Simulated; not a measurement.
# GeCs2F6, PBE: a self-consistent calculation at fixed positions

Program: an electronic-structure code (development build), plane waves with its own PAW datasets. The cell is strained, with displaced atoms. It was generated, and needn't be a real material.

## Input

Lengths are in Å, energies in eV and positions fractional. Keys for the starting density, mixing and convergence are left out.

```yaml
crystal:
  lattice:
    - [0.116694, 4.424103, 4.500604]
    - [4.565577, 0.049013, 4.568285]
    - [4.511669, 4.437876, 0.10292]
  atoms:
    - { symbol: Ge, position: [0.990722, 0.996596, 0.99323] }
    - { symbol: Cs, position: [0.24669, 0.235218, 0.246238] }
    - { symbol: Cs, position: [0.714702, 0.772595, 0.742744] }
    - { symbol: F, position: [0.781892, 0.220956, 0.190156] }
    - { symbol: F, position: [0.212207, 0.770826, 0.20073] }
    - { symbol: F, position: [0.191371, 0.825486, 0.790778] }
    - { symbol: F, position: [0.829054, 0.196471, 0.785394] }
    - { symbol: F, position: [0.227551, 0.181037, 0.816856] }
    - { symbol: F, position: [0.798004, 0.788785, 0.215255] }
kpoints:
  mp_grid: { grid: [4, 4, 4], shift: [0.0, 0.0, 0.5] }
magnetization:
  spin_polarized: false
scf:
  occupations: { method: fermi_dirac }
  lower_state_search: "off"
hamiltonian:
  pseudopotentials: { kind: paw }
  xc: pbe
basis:
  ecutwfc: 420
```

## Result

- Free energy: -20493.8532 eV per cell, -2277.0948 eV per atom (its zero depends on the PAW datasets)
- Energy extrapolated to zero smearing: -20493.8532 eV per cell
- Valence electrons: 74
- k-points at the start of the run: 32
- Spin: not polarised

Electrons near each atom are the smooth valence density's integral over a sphere (radii in Å: Ge 1.40, Cs 1.40, F 0.96). The spheres may overlap, only waves up to 11 Å⁻¹ are summed, and the values aren't ionic charges.

| Atom | Electrons |
|---|---|
| Ge 1 | 15.82 |
| Cs 2 | 6.69 |
| Cs 3 | 6.70 |
| F 4 | 6.71 |
| F 5 | 6.71 |
| F 6 | 6.84 |
| F 7 | 6.86 |
| F 8 | 6.72 |
| F 9 | 6.75 |

Long-wave Fourier components of the smooth valence density, as its integral over the cell times exp(-iG·r), in electrons:

| h k l | d, Å | Re | Im |
|---|---|---|---|
| 1 1 1 | 5.248 | 24.4 | 1.06 |
| 0 1 0 | 5.171 | 24.5 | 0.32 |
| 0 0 1 | 5.091 | 23.0 | 0.41 |
| 1 0 0 | 5.070 | 21.5 | -0.07 |
| 1 1 0 | 4.481 | 15.1 | -1.41 |
| 0 1 1 | 4.478 | 15.8 | 3.25 |
| 1 0 1 | 4.406 | 15.6 | -0.08 |
| 1 2 1 | 3.229 | 9.39 | 4.69 |
| 1 1 2 | 3.163 | 9.52 | -0.46 |
| 2 1 1 | 3.153 | 9.05 | 6.88 |
| 0 1 -1 | 3.130 | 8.51 | -5.20 |
| 1 -1 0 | 3.119 | 8.90 | -0.65 |
| 1 0 -1 | 3.109 | 8.11 | -1.66 |
| 1 2 2 | 2.737 | 7.53 | 2.97 |

This state isn't known to be the ground state.
